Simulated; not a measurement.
# RbSe, a composed functional: a self-consistent calculation at fixed positions

Program: an electronic-structure code (development build), plane waves with its own PAW datasets. The cell is a known structure type with other elements put in, at an estimated volume. It was generated, and needn't be a real material.

## Input

Lengths are in Å, energies in eV and positions fractional. Keys for the starting density, mixing and convergence are left out.

```yaml
crystal:
  lattice:
    - [4.328493, 0.0, 0.0]
    - [0.0, 4.328493, 0.0]
    - [0.0, 0.0, 4.328493]
  atoms:
    - { symbol: Rb, position: [0.0, 0.0, 0.0] }
    - { symbol: Se, position: [0.5, 0.5, 0.5] }
kpoints:
  mp_grid: { grid: [4, 4, 4], shift: [0.0, 0.0, 0.0] }
magnetization:
  spin_polarized: false
scf:
  occupations: { method: gaussian, width: 0.0135 }
  lower_state_search: "off"
hamiltonian:
  pseudopotentials: { kind: paw }
  xc: { exchange: r2scan, correlation: pbe }
basis:
  ecutwfc: 500
```

## Result

- Free energy: -8756.4964 eV per cell, -4378.2482 eV per atom (its zero depends on the PAW datasets)
- Energy extrapolated to zero smearing: -8756.4957 eV per cell
- Valence electrons: 25
- k-points at the start of the run: 10
- Spin: not polarised

Electrons near each atom are the smooth valence density's integral over a sphere (radii in Å: Rb 1.40, Se 1.40). The spheres may overlap, only waves up to 11 Å⁻¹ are summed, and the values aren't ionic charges.

| Atom | Electrons |
|---|---|
| Rb 1 | 7.48 |
| Se 2 | 14.75 |

Long-wave Fourier components of the smooth valence density, as the integral over the cell of the density times exp(-iG·r), in electrons:

| h k l | d, Å | Re | Im |
|---|---|---|---|
| 0 0 1 | 4.329 | -7.27 | 0.00 |
| 0 1 0 | 4.329 | -7.27 | 0.00 |
| 1 0 0 | 4.329 | -7.27 | 0.00 |
| 0 1 1 | 3.061 | 15.3 | 0.00 |
| 0 1 -1 | 3.061 | 15.3 | 0.00 |
| 1 0 1 | 3.061 | 15.3 | 0.00 |
| 1 0 -1 | 3.061 | 15.3 | 0.00 |
| 1 1 0 | 3.061 | 15.3 | 0.00 |
| 1 -1 0 | 3.061 | 15.3 | 0.00 |
| 1 1 1 | 2.499 | -6.22 | 0.00 |
| 1 1 -1 | 2.499 | -6.22 | 0.00 |
| 1 -1 1 | 2.499 | -6.22 | 0.00 |
| 1 -1 -1 | 2.499 | -6.22 | 0.00 |
| 0 0 2 | 2.164 | 10.6 | 0.00 |

This state isn't known to be the ground state.
